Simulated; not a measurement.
# Se6Al4, r2SCAN: a self-consistent calculation at fixed positions

Program: an electronic-structure code (development build), plane waves with its own PAW datasets. The cell is a slab in vacuum. It was generated, and needn't be a real material.

## Input

Lengths are in Å, energies in eV and positions fractional. Keys for the starting density, mixing and convergence are left out.

```yaml
crystal:
  lattice:
    - [6.625988, 0.0, 0.0]
    - [-2.988166, 5.779113, 0.0]
    - [0.0, 0.0, 20.85844691]
  atoms:
    - { symbol: Se, position: [0.874989, 0.236096, 0.45164904] }
    - { symbol: Se, position: [0.875602, 0.579415, 0.59249123] }
    - { symbol: Se, position: [0.188287, 0.889639, 0.44565252] }
    - { symbol: Se, position: [0.196304, 0.236554, 0.58931883] }
    - { symbol: Se, position: [0.546935, 0.585195, 0.44648269] }
    - { symbol: Se, position: [0.554877, 0.92219, 0.58869871] }
    - { symbol: Al, position: [0.528875, 0.907351, 0.40750877] }
    - { symbol: Al, position: [0.858023, 0.237777, 0.55341924] }
    - { symbol: Al, position: [0.203339, 0.243822, 0.41022632] }
    - { symbol: Al, position: [0.532895, 0.583871, 0.5540216] }
kpoints:
  mp_grid: { grid: [3, 3, 1], shift: [0.5, 0.5, 0.0] }
magnetization:
  spin_polarized: false
scf:
  occupations: { method: fermi_dirac }
  lower_state_search: "off"
hamiltonian:
  pseudopotentials: { kind: paw }
  xc: r2scan
efield:
  axis: 3
  dipole_correction: true
basis:
  ecutwfc: 500
```

## Result

- Free energy: -35034.2622 eV per cell, -3503.4262 eV per atom (its zero depends on the PAW datasets)
- Energy extrapolated to zero smearing: -35034.1807 eV per cell
- Valence electrons: 108
- k-points at the start of the run: 5
- Spin: not polarised

Electrons near each atom are the smooth valence density's integral over a sphere (radii in Å: Se 1.40, Al 1.40). The spheres may overlap, only waves up to 11 Å⁻¹ are summed, and the values aren't ionic charges.

| Atom | Electrons |
|---|---|
| Se 1 | 15.37 |
| Se 2 | 15.09 |
| Se 3 | 15.03 |
| Se 4 | 15.05 |
| Se 5 | 15.32 |
| Se 6 | 15.23 |
| Al 7 | 2.11 |
| Al 8 | 2.78 |
| Al 9 | 2.07 |
| Al 10 | 2.45 |

Long-wave Fourier components of the smooth valence density, as its integral over the cell times exp(-iG·r), in electrons:

| h k l | d, Å | Re | Im |
|---|---|---|---|
| 0 0 1 | 20.858 | -95.5 | 9.19 |
| 0 0 2 | 10.429 | 62.5 | -12.5 |
| 0 0 3 | 6.953 | -20.5 | 6.62 |
| 1 0 0 | 5.886 | 1.46 | 2.85 |
| 0 1 0 | 5.779 | 1.39 | -0.11 |
| 1 0 1 | 5.665 | -3.56 | -1.62 |
| 1 0 -1 | 5.665 | 0.88 | -3.72 |
| 1 -1 0 | 5.607 | 1.24 | 4.38 |
| 0 1 1 | 5.569 | 0.24 | -0.64 |
| 0 1 -1 | 5.569 | -2.59 | 0.99 |
| 1 -1 1 | 5.415 | -1.02 | -4.55 |
| 1 -1 -1 | 5.415 | -1.09 | -3.77 |
| 0 0 4 | 5.215 | -17.3 | 7.41 |
| 1 0 2 | 5.126 | 4.45 | 0.81 |

This state isn't known to be the ground state.
